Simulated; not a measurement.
# OsBr2, r2SCAN: a self-consistent calculation at fixed positions

Program: an electronic-structure code (development build), plane waves with its own PAW datasets. The cell is a known structure type with other elements put in, then strained and with its atoms displaced. It was generated, and needn't be a real material.

## Input

Lengths are in Å, energies in eV and positions fractional. Keys for the starting density, mixing and convergence are left out.

```yaml
crystal:
  lattice:
    - [3.689887, 0.004718, -0.01858]
    - [-1.840858, 3.183987, 0.016799]
    - [-0.030107, 0.014051, 6.090146]
  atoms:
    - { symbol: Os, position: [0.000499, 0.989002, 0.998054] }
    - { symbol: Br, position: [0.319802, 0.668168, 0.24559] }
    - { symbol: Br, position: [0.652962, 0.328356, 0.755438] }
kpoints:
  mp_grid: { grid: [6, 6, 3], shift: [0.5, 0.5, 0.5] }
magnetization:
  spin_polarized: false
scf:
  occupations: { method: fermi_dirac }
  lower_state_search: "off"
hamiltonian:
  pseudopotentials: { kind: paw }
  xc: r2scan
basis:
  ecutwfc: 500
```

## Result

- Free energy: -16982.3131 eV per cell, -5660.7710 eV per atom (its zero depends on the PAW datasets)
- Energy extrapolated to zero smearing: -16982.3124 eV per cell
- Valence electrons: 30
- k-points at the start of the run: 54
- Spin: not polarised

Electrons near each atom are the smooth valence density's integral over a sphere (radii in Å: Os 1.40, Br 1.40). The spheres may overlap, only waves up to 11 Å⁻¹ are summed, and the values aren't ionic charges.

| Atom | Electrons |
|---|---|
| Os 1 | 14.72 |
| Br 2 | 6.18 |
| Br 3 | 6.19 |

Long-wave Fourier components of the smooth valence density, as its integral over the cell times exp(-iG·r), in electrons:

| h k l | d, Å | Re | Im |
|---|---|---|---|
| 0 0 1 | 6.090 | 14.1 | 0.16 |
| 1 0 0 | 3.197 | 6.57 | -0.31 |
| 1 -1 0 | 3.189 | 6.43 | -0.95 |
| 0 1 0 | 3.186 | 6.64 | 0.64 |
| 0 0 2 | 3.045 | 3.56 | 0.28 |
| 1 -1 -1 | 2.838 | 4.18 | -1.10 |
| 1 0 -1 | 2.838 | 12.8 | 0.23 |
| 0 1 1 | 2.829 | 12.8 | 0.74 |
| 1 0 1 | 2.823 | 4.17 | -0.30 |
| 0 1 -1 | 2.818 | 4.09 | 0.43 |
| 1 -1 1 | 2.813 | 12.6 | -0.22 |
| 1 -1 -2 | 2.215 | 7.32 | -0.52 |
| 1 0 -2 | 2.212 | 7.39 | -0.06 |
| 0 1 2 | 2.207 | 7.29 | 0.58 |

This state isn't known to be the ground state.
